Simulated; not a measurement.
# Al2LuGe2, a composed functional: a self-consistent calculation at fixed positions

Program: an electronic-structure code (development build), plane waves with its own PAW datasets. The cell is strained, with displaced atoms. It was generated, and needn't be a real material.

## Input

Lengths are in Å, energies in eV and positions fractional. Keys for the starting density, mixing and convergence are left out.

```yaml
crystal:
  lattice:
    - [4.084002, -0.008916, 0.033801]
    - [-2.049723, 3.598814, -0.011662]
    - [0.053748, 0.009618, 6.513909]
  atoms:
    - { symbol: Al, position: [0.36942, 0.695326, 0.620297] }
    - { symbol: Al, position: [0.720888, 0.381462, 0.318229] }
    - { symbol: Lu, position: [0.982033, 0.963622, 0.024748] }
    - { symbol: Ge, position: [0.371263, 0.721647, 0.270138] }
    - { symbol: Ge, position: [0.618449, 0.405371, 0.724553] }
kpoints:
  mp_grid: { grid: [5, 5, 3], shift: [0.5, 0.0, 0.5] }
magnetization:
  spin_polarized: false
scf:
  occupations: { method: fermi_dirac }
  lower_state_search: "off"
hamiltonian:
  pseudopotentials: { kind: paw }
  xc: { exchange: r2scan, correlation: pbesol }
basis:
  ecutwfc: 500
```

## Result

- Free energy: -24456.8727 eV per cell, -4891.3745 eV per atom (its zero depends on the PAW datasets)
- Energy extrapolated to zero smearing: -24456.8500 eV per cell
- Valence electrons: 59
- k-points at the start of the run: 38
- Spin: not polarised

Electrons near each atom are the smooth valence density's integral over a sphere (radii in Å: Al 1.40, Lu 1.40, Ge 1.40). The spheres may overlap, only waves up to 11 Å⁻¹ are summed, and the values aren't ionic charges.

| Atom | Electrons |
|---|---|
| Al 1 | 2.57 |
| Al 2 | 2.39 |
| Lu 3 | 22.92 |
| Ge 4 | 13.67 |
| Ge 5 | 13.44 |

Long-wave Fourier components of the smooth valence density, as its integral over the cell times exp(-iG·r), in electrons:

| h k l | d, Å | Re | Im |
|---|---|---|---|
| 0 0 1 | 6.513 | 16.3 | -4.03 |
| 0 1 0 | 3.594 | 6.52 | 9.14 |
| 1 -1 0 | 3.557 | 14.0 | -3.98 |
| 1 0 0 | 3.544 | 2.62 | 1.87 |
| 0 0 2 | 3.257 | -3.02 | -6.40 |
| 0 1 1 | 3.151 | 34.2 | -5.52 |
| 0 1 -1 | 3.143 | 3.56 | 12.2 |
| 1 -1 1 | 3.139 | 34.5 | 3.88 |
| 1 0 1 | 3.134 | 6.92 | -1.41 |
| 1 -1 -1 | 3.105 | 1.34 | -7.25 |
| 1 0 -1 | 3.092 | 32.2 | 5.23 |
| 1 -1 2 | 2.418 | 12.3 | -6.85 |
| 1 0 2 | 2.417 | 29.4 | -1.96 |
| 0 1 2 | 2.417 | 19.4 | -2.96 |

This state isn't known to be the ground state.
